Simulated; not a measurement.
# Si6Mo10, r2SCAN: a self-consistent calculation at fixed positions

Program: an electronic-structure code (development build), plane waves with its own PAW datasets. The cell is a known structure type with other elements put in, at an estimated volume. It was generated, and needn't be a real material.

## Input

Lengths are in Å, energies in eV and positions fractional. Keys for the starting density, mixing and convergence are left out.

```yaml
crystal:
  lattice:
    - [3.723504, 6.449295, 0.0]
    - [-3.723504, 6.449295, 0.0]
    - [0.0, 0.0, 5.160638]
  atoms:
    - { symbol: Si, position: [0.6, 0.4, 0.25] }
    - { symbol: Si, position: [0.6, 0.0, 0.75] }
    - { symbol: Si, position: [0.0, 0.6, 0.25] }
    - { symbol: Si, position: [0.4, 0.6, 0.75] }
    - { symbol: Si, position: [0.4, 0.0, 0.25] }
    - { symbol: Si, position: [0.0, 0.4, 0.75] }
    - { symbol: Mo, position: [0.3333, 0.3334, 0.0] }
    - { symbol: Mo, position: [0.6666, 0.6667, 0.5] }
    - { symbol: Mo, position: [0.6667, 0.6666, 0.0] }
    - { symbol: Mo, position: [0.3334, 0.3333, 0.5] }
    - { symbol: Mo, position: [0.23, 0.77, 0.25] }
    - { symbol: Mo, position: [0.23, 0.0, 0.75] }
    - { symbol: Mo, position: [0.0, 0.23, 0.25] }
    - { symbol: Mo, position: [0.77, 0.23, 0.75] }
    - { symbol: Mo, position: [0.77, 0.0, 0.25] }
    - { symbol: Mo, position: [0.0, 0.77, 0.75] }
kpoints:
  mp_grid: { grid: [3, 3, 4], shift: [0.0, 0.0, 0.0] }
magnetization:
  spin_polarized: false
scf:
  occupations: { method: fermi_dirac, width: 0.0237 }
  lower_state_search: "off"
hamiltonian:
  pseudopotentials: { kind: paw }
  xc: r2scan
basis:
  ecutwfc: 500
```

## Result

- Free energy: -53513.9978 eV per cell, -3344.6249 eV per atom (its zero depends on the PAW datasets)
- Energy extrapolated to zero smearing: -53513.9803 eV per cell
- Valence electrons: 164
- k-points at the start of the run: 14
- Spin: not polarised

Electrons near each atom are the smooth valence density's integral over a sphere (radii in Å: Si 1.40, Mo 1.40). The spheres may overlap, only waves up to 11 Å⁻¹ are summed, and the values aren't ionic charges.

| Atom | Electrons |
|---|---|
| Si 1 | 3.77 |
| Si 2 | 3.77 |
| Si 3 | 3.77 |
| Si 4 | 3.77 |
| Si 5 | 3.77 |
| Si 6 | 3.77 |
| Mo 7 | 12.92 |
| Mo 8 | 12.92 |
| Mo 9 | 12.92 |
| Mo 10 | 12.92 |
| Mo 11 | 12.52 |
| Mo 12 | 12.52 |
| Mo 13 | 12.52 |
| Mo 14 | 12.52 |
| Mo 15 | 12.52 |
| Mo 16 | 12.52 |

Long-wave Fourier components of the smooth valence density, as its integral over the cell times exp(-iG·r), in electrons:

| h k l | d, Å | Re | Im |
|---|---|---|---|
| 0 1 0 | 6.449 | 2.39 | 0.00 |
| 1 0 0 | 6.449 | 2.39 | 0.00 |
| 1 1 0 | 6.449 | 2.40 | 0.00 |
| 1 -1 0 | 3.724 | 19.6 | 0.00 |
| 1 2 0 | 3.724 | 19.6 | 0.00 |
| 2 1 0 | 3.724 | 19.6 | 0.00 |
| 0 2 0 | 3.225 | -27.9 | 0.00 |
| 2 0 0 | 3.225 | -27.9 | 0.00 |
| 2 2 0 | 3.225 | -27.9 | 0.00 |
| 1 -1 1 | 3.020 | 22.1 | 0.00 |
| 1 -1 -1 | 3.020 | -22.1 | 0.00 |
| 1 2 1 | 3.020 | 22.1 | 0.00 |
| 1 2 -1 | 3.020 | -22.1 | 0.00 |
| 2 1 1 | 3.020 | -22.1 | 0.00 |

This state isn't known to be the ground state.
